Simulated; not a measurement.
# MnO6N3, r2SCAN: a self-consistent calculation at fixed positions

Program: an electronic-structure code (development build), plane waves with its own PAW datasets. The cell is a known structure type with other elements put in, at an estimated volume. It was generated, and needn't be a real material.

## Input

Lengths are in Å, energies in eV and positions fractional. Keys for the starting density, mixing and convergence are left out.

```yaml
crystal:
  lattice:
    - [4.919687, 2.840382, 1.264476]
    - [-4.919687, 2.840382, 1.264476]
    - [0.0, -5.680764, 1.264476]
  atoms:
    - { symbol: Mn, position: [0.2723, 0.2723, 0.2723] }
    - { symbol: O, position: [0.5591, 0.15312, 0.15308] }
    - { symbol: O, position: [0.15308, 0.5591, 0.15312] }
    - { symbol: O, position: [0.15312, 0.15308, 0.5591] }
    - { symbol: O, position: [0.6049, 0.86067, 0.86063] }
    - { symbol: O, position: [0.86063, 0.6049, 0.86067] }
    - { symbol: O, position: [0.86067, 0.86063, 0.6049] }
    - { symbol: "N", position: [0.4255, 0.88584, 0.88586] }
    - { symbol: "N", position: [0.88586, 0.4255, 0.88584] }
    - { symbol: "N", position: [0.88584, 0.88586, 0.4255] }
kpoints:
  mp_grid: { grid: [5, 5, 5], shift: [0.5, 0.5, 0.5] }
magnetization:
  spin_polarized: false
scf:
  occupations: { method: fermi_dirac, width: 0.0346 }
  lower_state_search: "off"
hamiltonian:
  pseudopotentials: { kind: paw }
  xc: r2scan
basis:
  ecutwfc: 500
```

## Result

- Free energy: -8451.2405 eV per cell, -845.1240 eV per atom (its zero depends on the PAW datasets)
- Energy extrapolated to zero smearing: -8451.2223 eV per cell
- Valence electrons: 66
- k-points at the start of the run: 23
- Spin: not polarised

Electrons near each atom are the smooth valence density's integral over a sphere (radii in Å: Mn 1.40, O 0.95, N 1.02). The spheres may overlap, only waves up to 11 Å⁻¹ are summed, and the values aren't ionic charges.

| Atom | Electrons |
|---|---|
| Mn 1 | 13.82 |
| O 2 | 6.24 |
| O 3 | 6.24 |
| O 4 | 6.24 |
| O 5 | 6.15 |
| O 6 | 6.15 |
| O 7 | 6.15 |
| N 8 | 6.80 |
| N 9 | 6.80 |
| N 10 | 6.80 |

Long-wave Fourier components of the smooth valence density, as its integral over the cell times exp(-iG·r), in electrons:

| h k l | d, Å | Re | Im |
|---|---|---|---|
| 0 1 -1 | 4.920 | 10.2 | 0.00 |
| 1 0 -1 | 4.920 | 10.2 | 0.00 |
| 1 -1 0 | 4.920 | 10.2 | 0.00 |
| 0 0 1 | 3.466 | 3.75 | -3.90 |
| 0 1 0 | 3.466 | 3.75 | -3.90 |
| 1 0 0 | 3.466 | 3.75 | -3.90 |
| 1 1 -2 | 2.840 | -3.20 | 2.79 |
| 1 -2 1 | 2.840 | -3.20 | 2.79 |
| 2 -1 -1 | 2.840 | -3.20 | -2.79 |
| 1 1 -1 | 2.833 | -19.2 | -5.59 |
| 1 -1 1 | 2.833 | -19.2 | -5.59 |
| 1 -1 -1 | 2.833 | -19.2 | 5.59 |
| 0 2 -2 | 2.460 | 19.2 | -0.01 |
| 2 0 -2 | 2.460 | 19.2 | 0.01 |

This state isn't known to be the ground state.
